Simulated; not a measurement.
# SeEu4, a composed functional: a self-consistent calculation at fixed positions

Program: an electronic-structure code (development build), plane waves with its own PAW datasets. The system is an isolated atom, molecule or cluster in a periodic box.

## Input

Lengths are in Å, energies in eV and positions fractional. Keys for the starting density, mixing and convergence are left out.

```yaml
crystal:
  lattice:
    - [14.780741, 0.0, 0.0]
    - [0.0, 14.780741, 0.0]
    - [0.0, 0.0, 14.780741]
  atoms:
    - { symbol: Se, position: [0.5, 0.5, 0.5] }
    - { symbol: Eu, position: [0.357223253, 0.642776747, 0.558344658] }
    - { symbol: Eu, position: [0.357223253, 0.357223253, 0.558344658] }
    - { symbol: Eu, position: [0.642776747, 0.357223253, 0.558344658] }
    - { symbol: Eu, position: [0.5, 0.5, 0.289959232] }
kpoints:
  mp_grid: { grid: [1, 1, 1], shift: [0.0, 0.0, 0.0] }
magnetization:
  spin_polarized: false
scf:
  occupations: { method: fermi_dirac }
  lower_state_search: standard
hamiltonian:
  pseudopotentials: { kind: paw }
  xc: { exchange: r2scan, correlation: pbe }
basis:
  ecutwfc: 500
```

## Result

- Free energy: -40557.5833 eV per cell, -8111.5167 eV per atom (its zero depends on the PAW datasets)
- Energy extrapolated to zero smearing: -40557.2267 eV per cell
- Valence electrons: 84
- k-points at the start of the run: 1
- Spin: not polarised

Electrons near each atom are the smooth valence density's integral over a sphere (radii in Å: Se 1.40, Eu 1.40). The spheres may overlap, only waves up to 11 Å⁻¹ are summed, and the values aren't ionic charges.

| Atom | Electrons |
|---|---|
| Se 1 | 15.07 |
| Eu 2 | 14.66 |
| Eu 3 | 14.67 |
| Eu 4 | 14.66 |
| Eu 5 | 14.63 |

Long-wave Fourier components of the smooth valence density, as its integral over the cell times exp(-iG·r), in electrons:

| h k l | d, Å | Re | Im |
|---|---|---|---|
| 0 0 1 | 14.781 | -65.7 | 1.63 |
| 0 1 0 | 14.781 | -63.0 | -12.8 |
| 1 0 0 | 14.781 | -63.0 | -12.8 |
| 0 1 1 | 10.452 | 51.7 | 16.3 |
| 0 1 -1 | 10.452 | 42.8 | 6.80 |
| 1 0 1 | 10.452 | 51.7 | 16.3 |
| 1 0 -1 | 10.452 | 42.8 | 6.80 |
| 1 1 0 | 10.452 | 59.6 | 15.7 |
| 1 -1 0 | 10.452 | 40.1 | 0.00 |
| 1 1 1 | 8.534 | -50.2 | -19.3 |
| 1 1 -1 | 8.534 | -39.1 | -9.03 |
| 1 -1 1 | 8.534 | -27.1 | -11.8 |
| 1 -1 -1 | 8.534 | -27.1 | 11.8 |
| 0 0 2 | 7.390 | 35.1 | -22.8 |

This state isn't known to be the ground state.
